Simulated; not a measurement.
# O4Cs4Cr4, PBE +U: a self-consistent calculation at fixed positions

Program: an electronic-structure code (development build), plane waves with its own PAW datasets. The cell is a known structure type with other elements put in, at an estimated volume. It was generated, and needn't be a real material.

## Input

Lengths are in Å, energies in eV and positions fractional. Keys for the starting density, mixing and convergence are left out.

```yaml
crystal:
  lattice:
    - [-5.12974174, 0.0, 5.9497331]
    - [0.0, 5.16302551, 8.92460016]
    - [-5.12974174, 5.16302551, 2.97486706]
  atoms:
    - { symbol: O, position: [0.07475, 0.05895, 0.67525] }
    - { symbol: O, position: [0.57475, 0.55895, 0.17525] }
    - { symbol: O, position: [0.42605, 0.44185, 0.82395] }
    - { symbol: O, position: [0.92605, 0.94185, 0.32395] }
    - { symbol: Cs, position: [0.38375, 0.28875, 0.36625] }
    - { symbol: Cs, position: [0.88375, 0.78875, 0.86625] }
    - { symbol: Cs, position: [0.11625, 0.21125, 0.13375] }
    - { symbol: Cs, position: [0.61625, 0.71125, 0.63375] }
    - { symbol: Cr, position: [0.0031, 0.0031, 0.9969], spin: 3.0 }
    - { symbol: Cr, position: [0.5031, 0.5031, 0.4969], spin: 3.0 }
    - { symbol: Cr, position: [0.2531, 0.7531, 0.2469], spin: -3.0 }
    - { symbol: Cr, position: [0.7531, 0.2531, 0.7469], spin: -3.0 }
kpoints:
  mp_grid: { grid: [4, 3, 4], shift: [0.0, 0.5, 0.5] }
magnetization:
  spin_polarized: true
scf:
  occupations: { method: fermi_dirac, width: 0.059 }
hamiltonian:
  pseudopotentials: { kind: paw }
  xc: pbe
  hubbard:
    projectors: all-electron-ortho-atomic
    sites: [{ species: Cr, l: d, u: 4.4, j: 0.45 }]
basis:
  ecutwfc: 420
```

## Result

- Free energy: -38456.5309 eV per cell, -3204.7109 eV per atom (its zero depends on the PAW datasets)
- Energy extrapolated to zero smearing: -38456.5300 eV per cell
- Valence electrons: 116
- k-points at the start of the run: 24
- Spin: collinear
- Total spin moment of the cell: about 0.0 μB

Electrons near each atom are the smooth valence density's integral over a sphere (radii in Å: O 0.95, Cs 1.40, Cr 1.40). The spheres may overlap, only waves up to 11 Å⁻¹ are summed, and the values aren't ionic charges. The spin moments are the program's own, from other spheres that don't overlap.

| Atom | Electrons | Spin moment, μB |
|---|---|---|
| O 1 | 5.72 | 0.00 |
| O 2 | 5.72 | 0.00 |
| O 3 | 5.72 | 0.00 |
| O 4 | 5.72 | 0.00 |
| Cs 5 | 6.71 | 0.00 |
| Cs 6 | 6.71 | 0.00 |
| Cs 7 | 6.71 | 0.00 |
| Cs 8 | 6.71 | 0.00 |
| Cr 9 | 13.79 | 2.92 |
| Cr 10 | 13.79 | 2.92 |
| Cr 11 | 13.79 | -2.92 |
| Cr 12 | 13.79 | -2.92 |

Long-wave Fourier components of the smooth valence density, as its integral over the cell times exp(-iG·r), in electrons:

| h k l | d, Å | Re | Im |
|---|---|---|---|
| 0 1 1 | 5.163 | 32.0 | 0.00 |
| 1 2 1 | 5.155 | 52.0 | -1.97 |
| 1 1 0 | 5.155 | 52.0 | -1.97 |
| 1 1 2 | 3.639 | -34.2 | 0.00 |
| 1 -1 0 | 3.639 | 34.2 | 0.00 |
| 0 2 0 | 3.636 | 0.46 | -0.06 |
| 2 2 2 | 3.636 | -0.46 | 0.06 |
| 0 1 -1 | 3.636 | -0.46 | 0.06 |
| 2 1 1 | 3.636 | 0.46 | -0.06 |
| 1 3 2 | 2.979 | 34.6 | -1.41 |
| 1 0 -1 | 2.979 | 34.6 | -1.41 |
| 2 3 1 | 2.975 | 67.2 | -3.11 |
| 0 2 2 | 2.582 | 15.1 | 0.00 |
| 2 4 2 | 2.578 | 27.5 | -2.63 |

This state isn't known to be the ground state.
